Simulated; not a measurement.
# Ca3Li3Pb3, a composed functional: a self-consistent calculation at fixed positions

Program: an electronic-structure code (development build), plane waves with its own PAW datasets. The cell is strained, with displaced atoms. It was generated, and needn't be a real material.

## Input

Lengths are in Å, energies in eV and positions fractional. Keys for the starting density, mixing and convergence are left out.

```yaml
crystal:
  lattice:
    - [2.418663, 4.178288, -0.017944]
    - [-2.436722, 4.188714, -0.012]
    - [-0.013242, -0.038516, 10.810995]
  atoms:
    - { symbol: Ca, position: [0.024087, 0.998069, 0.333823] }
    - { symbol: Ca, position: [0.02462, 0.985989, 0.664006] }
    - { symbol: Ca, position: [0.974237, 0.030571, 0.998555] }
    - { symbol: Li, position: [0.65725, 0.679651, 0.20557] }
    - { symbol: Li, position: [0.688066, 0.638994, 0.785637] }
    - { symbol: Li, position: [0.29027, 0.362984, 0.504949] }
    - { symbol: Pb, position: [0.347835, 0.32917, 0.156067] }
    - { symbol: Pb, position: [0.316253, 0.315517, 0.83279] }
    - { symbol: Pb, position: [0.630552, 0.693373, 0.489095] }
kpoints:
  mp_grid: { grid: [3, 3, 1], shift: [0, 0, 0] }
magnetization:
  spin_polarized: false
scf:
  occupations: { method: cold, width: 0.2352 }
hamiltonian:
  pseudopotentials: { kind: paw }
  xc:
    exchange: pbe
    correlation: pbe
    exx: { coeff: 0.334, omega: 0.27 }
basis:
  ecutwfc: 420
```

## Result

The hybrid ran on the mesh above. Its free energy and density were then corrected to a 4×4×2 mesh, by adding the change that a PBE run showed between the two meshes.

- Free energy: -41806.3521 eV per cell, -4645.1502 eV per atom (its zero depends on the PAW datasets)
- Valence electrons: 81
- k-points at the start of the run: 5
- Spin: not polarised

Electrons near each atom are the smooth valence density's integral over a sphere (radii in Å: Ca 1.40, Li 1.40, Pb 1.40). The spheres may overlap, only waves up to 11 Å⁻¹ are summed, and the values aren't ionic charges.

| Atom | Electrons |
|---|---|
| Ca 1 | 8.42 |
| Ca 2 | 8.41 |
| Ca 3 | 8.38 |
| Li 4 | 2.75 |
| Li 5 | 2.75 |
| Li 6 | 2.74 |
| Pb 7 | 12.16 |
| Pb 8 | 12.17 |
| Pb 9 | 12.22 |

Long-wave Fourier components of the smooth valence density, as its integral over the cell times exp(-iG·r), in electrons:

| h k l | d, Å | Re | Im |
|---|---|---|---|
| 0 0 1 | 10.811 | -0.86 | -0.27 |
| 0 0 2 | 5.405 | -0.38 | 0.52 |
| 0 1 0 | 4.207 | 4.86 | -7.12 |
| 1 0 0 | 4.192 | 1.56 | -9.19 |
| 1 1 0 | 4.183 | 1.89 | 3.59 |
| 0 1 -1 | 3.923 | -1.62 | -17.3 |
| 0 1 1 | 3.919 | 0.65 | -16.9 |
| 1 0 -1 | 3.916 | -0.01 | -12.5 |
| 1 1 -1 | 3.911 | -0.69 | 16.2 |
| 1 0 1 | 3.901 | 2.84 | -8.45 |
| 1 1 1 | 3.892 | -0.63 | 12.8 |
| 0 0 3 | 3.604 | -12.5 | -3.34 |
| 0 1 -2 | 3.322 | 1.63 | 8.17 |
| 1 0 -2 | 3.322 | -0.20 | 8.30 |

This state isn't known to be the ground state.
